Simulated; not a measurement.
# Sn2Rb4Au7, a composed functional: a self-consistent calculation at fixed positions

Program: an electronic-structure code (development build), plane waves with its own PAW datasets. The cell matches entry 7209423 of the Crystallography Open Database, at 0.993 times its volume per atom.

## Input

Lengths are in Å, energies in eV and positions fractional. Keys for the starting density, mixing and convergence are left out.

```yaml
crystal:
  lattice:
    - [6.784952, 0.0, 0.0]
    - [-3.392476, 5.875942, 0.0]
    - [-3.392476, 1.958647, 9.673789]
  atoms:
    - { symbol: Sn, position: [0.4507, 0.5493, 0.3521] }
    - { symbol: Sn, position: [0.5493, 0.4507, 0.6479] }
    - { symbol: Rb, position: [0.8122, 0.1878, 0.4366] }
    - { symbol: Rb, position: [0.1878, 0.8122, 0.5634] }
    - { symbol: Au, position: [0.0, 0.0, 0.0] }
    - { symbol: Au, position: [0.7867, 0.2133, 0.7688] }
    - { symbol: Au, position: [0.7867, 0.8046, 0.7688] }
    - { symbol: Au, position: [0.1954, 0.2133, 0.7688] }
    - { symbol: Au, position: [0.2133, 0.7867, 0.2312] }
    - { symbol: Au, position: [0.8046, 0.7867, 0.2312] }
    - { symbol: Au, position: [0.2133, 0.1954, 0.2312] }
    - { symbol: Rb, position: [0.6848, 0.3152, 0.0544] }
    - { symbol: Rb, position: [0.3152, 0.6848, 0.9456] }
kpoints:
  mp_grid: { grid: [3, 3, 2], shift: [0.5, 0.5, 0.0] }
magnetization:
  spin_polarized: false
scf:
  occupations: { method: methfessel_paxton, width: 0.046 }
  lower_state_search: "off"
hamiltonian:
  pseudopotentials: { kind: paw }
  xc: { exchange: r2scan, correlation: pbesol }
basis:
  ecutwfc: 500
```

## Result

- Free energy: -117480.8619 eV per cell, -9036.9894 eV per atom (its zero depends on the PAW datasets)
- Energy extrapolated to zero smearing: -117480.8618 eV per cell
- Valence electrons: 197
- k-points at the start of the run: 8
- Spin: not polarised

Electrons near each atom are the smooth valence density's integral over a sphere (radii in Å: Sn 1.40, Rb 1.40, Au 1.40). The spheres may overlap, only waves up to 11 Å⁻¹ are summed, and the values aren't ionic charges.

| Atom | Electrons |
|---|---|
| Sn 1 | 12.41 |
| Sn 2 | 12.41 |
| Rb 3 | 7.47 |
| Rb 4 | 7.47 |
| Au 5 | 17.93 |
| Au 6 | 17.93 |
| Au 7 | 17.93 |
| Au 8 | 17.93 |
| Au 9 | 17.93 |
| Au 10 | 17.93 |
| Au 11 | 17.93 |
| Rb 12 | 7.47 |
| Rb 13 | 7.47 |

Long-wave Fourier components of the smooth valence density, as its integral over the cell times exp(-iG·r), in electrons:

| h k l | d, Å | Re | Im |
|---|---|---|---|
| 0 0 1 | 9.674 | 15.5 | 0.00 |
| 1 0 0 | 5.759 | 20.0 | 0.00 |
| 1 -1 -1 | 5.759 | 20.0 | 0.00 |
| 0 1 0 | 5.759 | 20.0 | 0.00 |
| 1 0 -1 | 5.446 | 52.0 | 0.00 |
| 1 -1 0 | 5.446 | 52.1 | 0.00 |
| 0 1 1 | 5.446 | 52.0 | 0.00 |
| 0 0 2 | 4.837 | -63.5 | 0.00 |
| 0 1 -1 | 4.566 | -6.19 | 0.00 |
| 1 0 1 | 4.566 | -6.19 | 0.00 |
| 1 -1 -2 | 4.566 | -6.15 | 0.00 |
| 0 1 2 | 4.129 | -1.01 | 0.00 |
| 1 0 -2 | 4.129 | -1.01 | 0.00 |
| 1 -1 1 | 4.129 | -1.02 | 0.00 |

This state isn't known to be the ground state.
